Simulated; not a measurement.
# Yb4In2B4, PBE: a self-consistent calculation at fixed positions

Program: an electronic-structure code (development build), plane waves with its own PAW datasets. The cell is a known structure type with other elements put in, then strained and with its atoms displaced. It was generated, and needn't be a real material.

## Input

Lengths are in Å, energies in eV and positions fractional. Keys for the starting density, mixing and convergence are left out.

```yaml
crystal:
  lattice:
    - [6.684212, 0.052704, -0.076108]
    - [0.052704, 6.835429, -0.072692]
    - [-0.04549, -0.043449, 4.125211]
  atoms:
    - { symbol: Yb, position: [0.172017, 0.674323, 0.497319] }
    - { symbol: Yb, position: [0.325716, 0.169674, 0.499246] }
    - { symbol: Yb, position: [0.82658, 0.319, 0.504379] }
    - { symbol: Yb, position: [0.672756, 0.828997, 0.496744] }
    - { symbol: In, position: [0.001376, 0.000867, 0.010519] }
    - { symbol: In, position: [0.493817, 0.494758, 0.994871] }
    - { symbol: B, position: [0.385345, 0.872727, 0.993614] }
    - { symbol: B, position: [0.118404, 0.370443, 0.987661] }
    - { symbol: B, position: [0.622383, 0.124834, 0.004264] }
    - { symbol: B, position: [0.868802, 0.622326, 0.014909] }
kpoints:
  mp_grid: { grid: [3, 3, 5], shift: [0.5, 0.0, 0.5] }
magnetization:
  spin_polarized: false
scf:
  occupations: { method: fermi_dirac }
  lower_state_search: "off"
hamiltonian:
  pseudopotentials: { kind: paw }
  xc: pbe
basis:
  ecutwfc: 420
```

## Result

- Free energy: -66998.1304 eV per cell, -6699.8130 eV per atom (its zero depends on the PAW datasets)
- Energy extrapolated to zero smearing: -66997.8496 eV per cell
- Valence electrons: 134
- k-points at the start of the run: 23
- Spin: not polarised

Electrons near each atom are the smooth valence density's integral over a sphere (radii in Å: Yb 1.40, In 1.40, B 1.15). The spheres may overlap, only waves up to 11 Å⁻¹ are summed, and the values aren't ionic charges.

| Atom | Electrons |
|---|---|
| Yb 1 | 22.03 |
| Yb 2 | 22.05 |
| Yb 3 | 22.04 |
| Yb 4 | 22.05 |
| In 5 | 11.55 |
| In 6 | 11.54 |
| B 7 | 2.39 |
| B 8 | 2.39 |
| B 9 | 2.40 |
| B 10 | 2.37 |

Long-wave Fourier components of the smooth valence density, as its integral over the cell times exp(-iG·r), in electrons:

| h k l | d, Å | Re | Im |
|---|---|---|---|
| 0 1 0 | 6.834 | 1.81 | -0.82 |
| 1 0 0 | 6.682 | 0.06 | -0.30 |
| 1 1 0 | 4.815 | -0.79 | 0.55 |
| 1 -1 0 | 4.742 | -1.94 | 0.86 |
| 0 0 1 | 4.124 | -49.8 | -0.61 |
| 0 1 -1 | 3.564 | -2.60 | 0.99 |
| 1 0 -1 | 3.545 | -0.12 | 0.35 |
| 0 1 1 | 3.498 | -0.36 | -1.20 |
| 1 0 1 | 3.475 | -0.41 | -0.81 |
| 0 2 0 | 3.417 | -24.0 | -0.60 |
| 2 0 0 | 3.341 | -22.8 | 0.12 |
| 1 1 -1 | 3.181 | 26.1 | -0.23 |
| 1 -1 -1 | 3.114 | 27.7 | 0.26 |
| 1 -1 1 | 3.110 | 27.5 | -1.15 |

This state isn't known to be the ground state.
